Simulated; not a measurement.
# Mn3O3Co2SnCu, r2SCAN: a self-consistent calculation at fixed positions

Program: an electronic-structure code (development build), plane waves with its own PAW datasets. The cell is a stack of two films. It was generated, and needn't be a real material.

## Input

Lengths are in Å, energies in eV and positions fractional. Keys for the starting density, mixing and convergence are left out.

```yaml
crystal:
  lattice:
    - [3.753665, -0.013158, -0.011268]
    - [1.865437, 3.20673, 0.04562]
    - [-0.032688, 0.171682, 10.96095]
  atoms:
    - { symbol: Mn, position: [0.907349, 0.132118, 0.141017] }
    - { symbol: Mn, position: [0.326462, 0.388371, 0.313649] }
    - { symbol: Mn, position: [0.657992, 0.683204, 0.463557] }
    - { symbol: O, position: [0.348877, 0.365452, 0.035459] }
    - { symbol: O, position: [0.591181, 0.727594, 0.22643] }
    - { symbol: O, position: [0.969601, 0.064158, 0.398476] }
    - { symbol: Co, position: [0.925276, 0.725717, 0.847444] }
    - { symbol: Co, position: [0.318803, 0.007313, 0.615292] }
    - { symbol: Sn, position: [0.301883, 0.047969, 0.954348] }
    - { symbol: Cu, position: [0.58094, 0.327168, 0.741835] }
kpoints:
  mp_grid: { grid: [6, 6, 2], shift: [0.5, 0.0, 0.5] }
magnetization:
  spin_polarized: false
scf:
  occupations: { method: fermi_dirac }
  lower_state_search: "off"
hamiltonian:
  pseudopotentials: { kind: paw }
  xc: r2scan
basis:
  ecutwfc: 500
```

## Result

- Free energy: -36331.8721 eV per cell, -3633.1872 eV per atom (its zero depends on the PAW datasets)
- Energy extrapolated to zero smearing: -36331.5952 eV per cell
- Valence electrons: 130
- k-points at the start of the run: 36
- Spin: not polarised

Electrons near each atom are the smooth valence density's integral over a sphere (radii in Å: Mn 1.40, O 0.95, Co 1.39, Sn 1.40, Cu 1.40). The spheres may overlap, only waves up to 11 Å⁻¹ are summed, and the values aren't ionic charges.

| Atom | Electrons |
|---|---|
| Mn 1 | 14.25 |
| Mn 2 | 14.16 |
| Mn 3 | 14.44 |
| O 4 | 6.05 |
| O 5 | 5.56 |
| O 6 | 5.54 |
| Co 7 | 16.92 |
| Co 8 | 16.47 |
| Sn 9 | 13.88 |
| Cu 10 | 18.67 |

Long-wave Fourier components of the smooth valence density, as its integral over the cell times exp(-iG·r), in electrons:

| h k l | d, Å | Re | Im |
|---|---|---|---|
| 0 0 1 | 10.957 | 0.20 | 8.41 |
| 0 0 2 | 5.478 | -9.62 | 7.36 |
| 0 0 3 | 3.652 | -1.97 | -5.05 |
| 1 0 0 | 3.251 | -13.8 | -1.68 |
| 1 1 0 | 3.231 | -2.26 | -1.53 |
| 0 1 0 | 3.212 | 7.42 | -9.26 |
| 1 0 -1 | 3.134 | 17.4 | 6.08 |
| 0 1 1 | 3.109 | -1.00 | -2.91 |
| 1 1 1 | 3.108 | -2.33 | 10.8 |
| 1 0 1 | 3.099 | 13.1 | -8.27 |
| 1 1 -1 | 3.090 | 8.37 | 19.1 |
| 0 1 -1 | 3.056 | 6.64 | -10.8 |
| 1 0 -2 | 2.822 | 10.0 | -16.3 |
| 0 1 2 | 2.810 | -2.83 | -4.70 |

This state isn't known to be the ground state.
